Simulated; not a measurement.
# Hg4Co4O12, PBE +U: a self-consistent calculation at fixed positions

Program: an electronic-structure code (development build), plane waves with its own PAW datasets. The cell is a known structure type with other elements put in, at an estimated volume. It was generated, and needn't be a real material.

## Input

Lengths are in Å, energies in eV and positions fractional. Keys for the starting density, mixing and convergence are left out.

```yaml
crystal:
  lattice:
    - [2.69996139, 4.67646942, 0.0]
    - [-2.69996139, 4.67646942, 0.0]
    - [-5.39992278, 3.11764096, 8.95787639]
  atoms:
    - { symbol: Hg, position: [0.0, 0.0, 0.0] }
    - { symbol: Hg, position: [0.0, 0.0, 0.5] }
    - { symbol: Hg, position: [0.5, 0.0, 0.25] }
    - { symbol: Hg, position: [0.5, 0.0, 0.75] }
    - { symbol: Co, position: [0.22084, 0.55832, 0.33126] }
    - { symbol: Co, position: [0.22084, 0.55832, 0.83126] }
    - { symbol: Co, position: [0.72084, 0.55832, 0.08126] }
    - { symbol: Co, position: [0.72084, 0.55832, 0.58126] }
    - { symbol: O, position: [0.40019, 0.66452, 0.429185] }
    - { symbol: O, position: [0.40019, 0.66452, 0.929185] }
    - { symbol: O, position: [0.93529, 0.54182, 0.429185] }
    - { symbol: O, position: [0.93529, 0.54182, 0.929185] }
    - { symbol: O, position: [0.52289, 0.07692, 0.429185] }
    - { symbol: O, position: [0.52289, 0.07692, 0.929185] }
    - { symbol: O, position: [0.43529, 0.66452, 0.179185] }
    - { symbol: O, position: [0.43529, 0.66452, 0.679185] }
    - { symbol: O, position: [0.02289, 0.54182, 0.179185] }
    - { symbol: O, position: [0.02289, 0.54182, 0.679185] }
    - { symbol: O, position: [0.90019, 0.07692, 0.179185] }
    - { symbol: O, position: [0.90019, 0.07692, 0.679185] }
kpoints:
  mp_grid: { grid: [4, 5, 2], shift: [0.0, 0.0, 0.5] }
magnetization:
  spin_polarized: true
scf:
  occupations: { method: cold, width: 0.0261 }
hamiltonian:
  pseudopotentials: { kind: paw }
  xc: pbe
  hubbard:
    projectors: all-electron-ortho-atomic
    sites: [{ species: Co, l: d, u_eff: 3.99 }]
basis:
  ecutwfc: 420
```

## Result

- Free energy: -82534.1253 eV per cell, -4126.7063 eV per atom (its zero depends on the PAW datasets)
- Energy extrapolated to zero smearing: -82534.1253 eV per cell
- Valence electrons: 220
- k-points at the start of the run: 20 (the crystal's symmetry wasn't imposed)
- Spin: collinear

Electrons near each atom are the smooth valence density's integral over a sphere (radii in Å: Hg 1.40, Co 1.39, O 0.95). The spheres may overlap, only waves up to 11 Å⁻¹ are summed, and the values aren't ionic charges. The spin moments are the program's own, from other spheres that don't overlap.

| Atom | Electrons | Spin moment, μB |
|---|---|---|
| Hg 1 | 18.58 | -0.12 |
| Hg 2 | 18.58 | -0.11 |
| Hg 3 | 18.58 | -0.11 |
| Hg 4 | 18.58 | -0.11 |
| Co 5 | 17.33 | 1.84 |
| Co 6 | 17.32 | 1.85 |
| Co 7 | 17.32 | 1.86 |
| Co 8 | 17.33 | 1.84 |
| O 9 | 5.59 | -0.28 |
| O 10 | 5.59 | -0.29 |
| O 11 | 5.59 | -0.28 |
| O 12 | 5.59 | -0.29 |
| O 13 | 5.59 | -0.30 |
| O 14 | 5.59 | -0.30 |
| O 15 | 5.59 | -0.29 |
| O 16 | 5.59 | -0.28 |
| O 17 | 5.59 | -0.27 |
| O 18 | 5.59 | -0.28 |
| O 19 | 5.59 | -0.30 |
| O 20 | 5.59 | -0.30 |

Long-wave Fourier components of the smooth valence density, as its integral over the cell times exp(-iG·r), in electrons:

| h k l | d, Å | Re | Im |
|---|---|---|---|
| 1 1 0 | 4.417 | 0.01 | 0.02 |
| 1 0 0 | 4.417 | -0.01 | 0.04 |
| 0 1 0 | 3.838 | -4.31 | 32.7 |
| 1 0 -2 | 3.838 | -4.29 | 32.7 |
| 1 1 2 | 3.838 | -4.28 | -32.7 |
| 1 0 1 | 3.528 | 0.02 | 0.00 |
| 0 0 3 | 2.986 | -0.04 | 0.00 |
| 1 0 -3 | 2.967 | 0.00 | 0.02 |
| 1 1 3 | 2.967 | 0.00 | -0.04 |
| 1 1 -2 | 2.728 | 72.4 | -19.6 |
| 0 1 4 | 2.728 | 72.4 | 19.6 |
| 1 0 2 | 2.728 | 72.5 | 19.7 |
| 1 -1 -2 | 2.700 | 73.9 | 0.01 |
| 1 2 2 | 2.700 | 73.8 | 0.00 |

This state isn't known to be the ground state.
